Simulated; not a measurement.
# Pb2Sb2O4Cl2, PBE: a self-consistent calculation at fixed positions

Program: an electronic-structure code (development build), plane waves with its own PAW datasets. The cell is strained, with displaced atoms. It was generated, and needn't be a real material.

## Input

Lengths are in Å, energies in eV and positions fractional. Keys for the starting density, mixing and convergence are left out.

```yaml
crystal:
  lattice:
    - [5.641154, 0.035356, 0.020395]
    - [2.781943, -6.209944, 0.034137]
    - [-0.019831, 0.021302, -5.471316]
  atoms:
    - { symbol: Pb, position: [0.4295, 0.24646, 0.723059] }
    - { symbol: Pb, position: [0.622037, 0.756146, 0.250384] }
    - { symbol: Sb, position: [0.089816, 0.837399, 0.757119] }
    - { symbol: Sb, position: [0.884271, 0.176926, 0.258695] }
    - { symbol: O, position: [0.202399, 0.021383, 0.992282] }
    - { symbol: O, position: [0.798976, 0.984492, 0.460883] }
    - { symbol: O, position: [0.731855, 0.016637, 0.991565] }
    - { symbol: O, position: [0.201692, 0.994248, 0.528467] }
    - { symbol: Cl, position: [0.728365, 0.532206, 0.764] }
    - { symbol: Cl, position: [0.238754, 0.497315, 0.265618] }
kpoints:
  mp_grid: { grid: [4, 3, 4], shift: [0.0, 0.0, 0.0] }
magnetization:
  spin_polarized: false
scf:
  occupations: { method: fermi_dirac }
  lower_state_search: "off"
hamiltonian:
  pseudopotentials: { kind: paw }
  xc: pbe
basis:
  ecutwfc: 420
```

## Result

- Free energy: -41212.2008 eV per cell, -4121.2201 eV per atom (its zero depends on the PAW datasets)
- Energy extrapolated to zero smearing: -41212.2008 eV per cell
- Valence electrons: 96
- k-points at the start of the run: 26
- Spin: not polarised

Electrons near each atom are the smooth valence density's integral over a sphere (radii in Å: Pb 1.40, Sb 1.40, O 0.95, Cl 1.28). The spheres may overlap, only waves up to 11 Å⁻¹ are summed, and the values aren't ionic charges.

| Atom | Electrons |
|---|---|
| Pb 1 | 11.81 |
| Pb 2 | 11.77 |
| Sb 3 | 13.28 |
| Sb 4 | 13.19 |
| O 5 | 5.63 |
| O 6 | 5.74 |
| O 7 | 5.63 |
| O 8 | 5.71 |
| Cl 9 | 6.19 |
| Cl 10 | 6.19 |

Long-wave Fourier components of the smooth valence density, as its integral over the cell times exp(-iG·r), in electrons:

| h k l | d, Å | Re | Im |
|---|---|---|---|
| 0 1 0 | 6.227 | 23.6 | -0.03 |
| 0 0 1 | 5.471 | -1.81 | 0.06 |
| 1 0 0 | 5.163 | 5.44 | 4.47 |
| 1 1 0 | 5.114 | 12.1 | 3.17 |
| 0 1 -1 | 4.126 | 0.99 | -0.27 |
| 0 1 1 | 4.094 | -0.56 | 1.69 |
| 1 0 -1 | 3.761 | -16.2 | 2.63 |
| 1 1 -1 | 3.755 | 10.3 | -4.15 |
| 1 0 1 | 3.748 | 14.6 | -0.34 |
| 1 1 1 | 3.718 | -12.8 | 0.55 |
| 1 -1 0 | 3.364 | 11.3 | -1.43 |
| 1 2 0 | 3.324 | 18.4 | -2.13 |
| 0 2 0 | 3.114 | 0.11 | -1.16 |
| 1 -1 1 | 2.868 | 34.1 | 1.59 |

This state isn't known to be the ground state.
